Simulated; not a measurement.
# KErTe2, r2SCAN: a self-consistent calculation at fixed positions

Program: an electronic-structure code (development build), plane waves with its own PAW datasets. The cell is strained, with displaced atoms. It was generated, and needn't be a real material.

## Input

Lengths are in Å, energies in eV and positions fractional. Keys for the starting density, mixing and convergence are left out.

```yaml
crystal:
  lattice:
    - [2.273739, 3.938637, -0.012994]
    - [-2.290555, 3.948345, -0.008715]
    - [-0.002244, -2.651983, 8.374342]
  atoms:
    - { symbol: K, position: [0.46278, 0.48162, 0.511338] }
    - { symbol: Er, position: [0.946605, 0.045016, 0.073155] }
    - { symbol: Te, position: [0.303646, 0.197104, 0.767042] }
    - { symbol: Te, position: [0.689823, 0.826125, 0.253298] }
kpoints:
  mp_grid: { grid: [5, 5, 2], shift: [0.0, 0.5, 0.0] }
magnetization:
  spin_polarized: true
scf:
  occupations: { method: gaussian, width: 0.1134 }
hamiltonian:
  pseudopotentials: { kind: paw }
  xc: r2scan
basis:
  ecutwfc: 500
```

## Result

- Free energy: -27636.6720 eV per cell, -6909.1680 eV per atom (its zero depends on the PAW datasets)
- Energy extrapolated to zero smearing: -27636.6586 eV per cell
- Valence electrons: 63
- k-points at the start of the run: 26
- Spin: collinear
- Total spin moment of the cell: about 2.8 μB

Electrons near each atom are the smooth valence density's integral over a sphere (radii in Å: K 1.40, Er 1.40, Te 1.40). The spheres may overlap, only waves up to 11 Å⁻¹ are summed, and the values aren't ionic charges. The spin moments are the program's own, from other spheres that don't overlap.

| Atom | Electrons | Spin moment, μB |
|---|---|---|
| K 1 | 7.88 | 0.00 |
| Er 2 | 19.69 | 2.76 |
| Te 3 | 14.08 | 0.00 |
| Te 4 | 14.31 | -0.01 |

Long-wave Fourier components of the smooth valence density, as its integral over the cell times exp(-iG·r), in electrons:

| h k l | d, Å | Re | Im |
|---|---|---|---|
| 0 0 1 | 8.367 | 11.5 | -8.40 |
| 0 0 2 | 4.184 | -7.11 | -11.4 |
| 0 1 0 | 3.909 | 18.9 | -5.94 |
| 1 1 -1 | 3.899 | 6.67 | 5.54 |
| 1 0 0 | 3.893 | 1.55 | 3.92 |
| 0 1 -1 | 3.776 | 1.68 | 4.20 |
| 1 0 -1 | 3.767 | -4.22 | 11.6 |
| 1 1 0 | 3.756 | -0.55 | 4.11 |
| 1 1 -2 | 3.347 | 33.8 | 16.7 |
| 0 1 1 | 3.346 | 35.9 | -12.8 |
| 1 0 1 | 3.332 | 39.5 | -1.78 |
| 0 1 -2 | 3.110 | -2.41 | 6.89 |
| 1 0 -2 | 3.108 | 4.78 | 12.8 |
| 1 1 1 | 3.093 | 8.53 | -7.18 |

This state isn't known to be the ground state. An open f shell has many self-consistent states, and a run often ends in a higher one.
